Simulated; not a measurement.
# K2Au2S2, r2SCAN: a self-consistent calculation at fixed positions

Program: an electronic-structure code (development build), plane waves with its own PAW datasets. The cell matches entry 1510204 of the Crystallography Open Database, at 0.994 times its volume per atom.

## Input

Lengths are in Å, energies in eV and positions fractional. Keys for the starting density, mixing and convergence are left out.

```yaml
crystal:
  lattice:
    - [3.145351, 3.916721, 0.0]
    - [3.145351, -3.916721, 0.0]
    - [0.0, 0.0, -6.506247]
  atoms:
    - { symbol: K, position: [0.373, 0.627, 0.75] }
    - { symbol: K, position: [0.627, 0.373, 0.25] }
    - { symbol: Au, position: [0.0, 0.0, 0.0] }
    - { symbol: Au, position: [0.0, 0.0, 0.5] }
    - { symbol: S, position: [0.792, 0.208, 0.75] }
    - { symbol: S, position: [0.208, 0.792, 0.25] }
kpoints:
  mp_grid: { grid: [4, 4, 3], shift: [0.0, 0.0, 0.0] }
magnetization:
  spin_polarized: false
scf:
  occupations: { method: fermi_dirac, width: 0.0154 }
  lower_state_search: "off"
hamiltonian:
  pseudopotentials: { kind: paw }
  xc: r2scan
basis:
  ecutwfc: 500
```

## Result

- Free energy: -31228.8584 eV per cell, -5204.8097 eV per atom (its zero depends on the PAW datasets)
- Energy extrapolated to zero smearing: -31228.8584 eV per cell
- Valence electrons: 68
- k-points at the start of the run: 14
- Spin: not polarised

Electrons near each atom are the smooth valence density's integral over a sphere (radii in Å: K 1.40, Au 1.40, S 1.32). The spheres may overlap, only waves up to 11 Å⁻¹ are summed, and the values aren't ionic charges.

| Atom | Electrons |
|---|---|
| K 1 | 7.83 |
| K 2 | 7.83 |
| Au 3 | 18.00 |
| Au 4 | 18.00 |
| S 5 | 5.50 |
| S 6 | 5.50 |

Long-wave Fourier components of the smooth valence density, as its integral over the cell times exp(-iG·r), in electrons:

| h k l | d, Å | Re | Im |
|---|---|---|---|
| 0 1 0 | 4.905 | 24.1 | 0.00 |
| 1 0 0 | 4.905 | 24.1 | 0.00 |
| 1 -1 0 | 3.917 | 21.3 | 0.00 |
| 0 1 1 | 3.917 | -1.53 | 0.00 |
| 0 1 -1 | 3.917 | 1.53 | 0.00 |
| 1 0 1 | 3.917 | 1.53 | 0.00 |
| 1 0 -1 | 3.917 | -1.53 | 0.00 |
| 1 -1 1 | 3.356 | -14.1 | 0.00 |
| 1 -1 -1 | 3.356 | 14.1 | 0.00 |
| 0 0 2 | 3.253 | 8.11 | 0.00 |
| 1 1 0 | 3.145 | 40.2 | 0.00 |
| 0 1 2 | 2.711 | 26.7 | 0.00 |
| 0 1 -2 | 2.711 | 26.7 | 0.00 |
| 1 0 2 | 2.711 | 26.7 | 0.00 |

This state isn't known to be the ground state.
